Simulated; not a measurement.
# Ge2HoIr2, a composed functional: a self-consistent calculation at fixed positions

Program: an electronic-structure code (development build), plane waves with its own PAW datasets. The cell is a known structure type with other elements put in, then strained and with its atoms displaced. It was generated, and needn't be a real material.

## Input

Lengths are in Å, energies in eV and positions fractional. Keys for the starting density, mixing and convergence are left out.

```yaml
crystal:
  lattice:
    - [-0.002668, 4.091851, 0.001086]
    - [4.09718, -0.002668, 0.00669]
    - [2.039457, 2.043326, -4.768682]
  atoms:
    - { symbol: Ge, position: [0.364201, 0.361371, 0.254429] }
    - { symbol: Ge, position: [0.613484, 0.607816, 0.766608] }
    - { symbol: Ho, position: [0.024625, 0.029044, 0.970665] }
    - { symbol: Ir, position: [0.755196, 0.268559, 0.506063] }
    - { symbol: Ir, position: [0.24696, 0.738489, 0.523301] }
kpoints:
  mp_grid: { grid: [5, 5, 4], shift: [0.5, 0.5, 0.0] }
magnetization:
  spin_polarized: false
scf:
  occupations: { method: fermi_dirac, width: 0.0217 }
  lower_state_search: standard
hamiltonian:
  pseudopotentials: { kind: paw }
  xc: { exchange: r2scan, correlation: pbesol }
basis:
  ecutwfc: 500
```

## Result

- Free energy: -43882.4723 eV per cell, -8776.4945 eV per atom (its zero depends on the PAW datasets)
- Energy extrapolated to zero smearing: -43882.4524 eV per cell
- Valence electrons: 83
- k-points at the start of the run: 51
- Spin: not polarised

Electrons near each atom are the smooth valence density's integral over a sphere (radii in Å: Ge 1.40, Ho 1.40, Ir 1.40). The spheres may overlap, only waves up to 11 Å⁻¹ are summed, and the values aren't ionic charges.

| Atom | Electrons |
|---|---|
| Ge 1 | 13.83 |
| Ge 2 | 13.99 |
| Ho 3 | 19.03 |
| Ir 4 | 16.41 |
| Ir 5 | 16.38 |

Long-wave Fourier components of the smooth valence density, as its integral over the cell times exp(-iG·r), in electrons:

| h k l | d, Å | Re | Im |
|---|---|---|---|
| 0 0 1 | 4.773 | -9.33 | 5.63 |
| 0 1 0 | 3.769 | -2.51 | -4.28 |
| 1 0 0 | 3.762 | 0.60 | -3.48 |
| 0 1 1 | 3.760 | 0.70 | -0.57 |
| 1 0 1 | 3.760 | 0.29 | 0.33 |
| 1 -1 0 | 2.897 | 12.8 | -0.44 |
| 1 1 1 | 2.893 | 12.7 | 2.28 |
| 0 1 -1 | 2.517 | 25.0 | -2.19 |
| 1 0 -1 | 2.512 | 21.5 | -2.46 |
| 1 0 2 | 2.511 | 21.5 | 2.08 |
| 0 1 2 | 2.509 | 23.2 | 1.73 |
| 1 -1 1 | 2.479 | 28.1 | 1.15 |
| 1 1 0 | 2.477 | 27.1 | -4.30 |
| 1 -1 -1 | 2.474 | 27.9 | -0.06 |

This state isn't known to be the ground state.
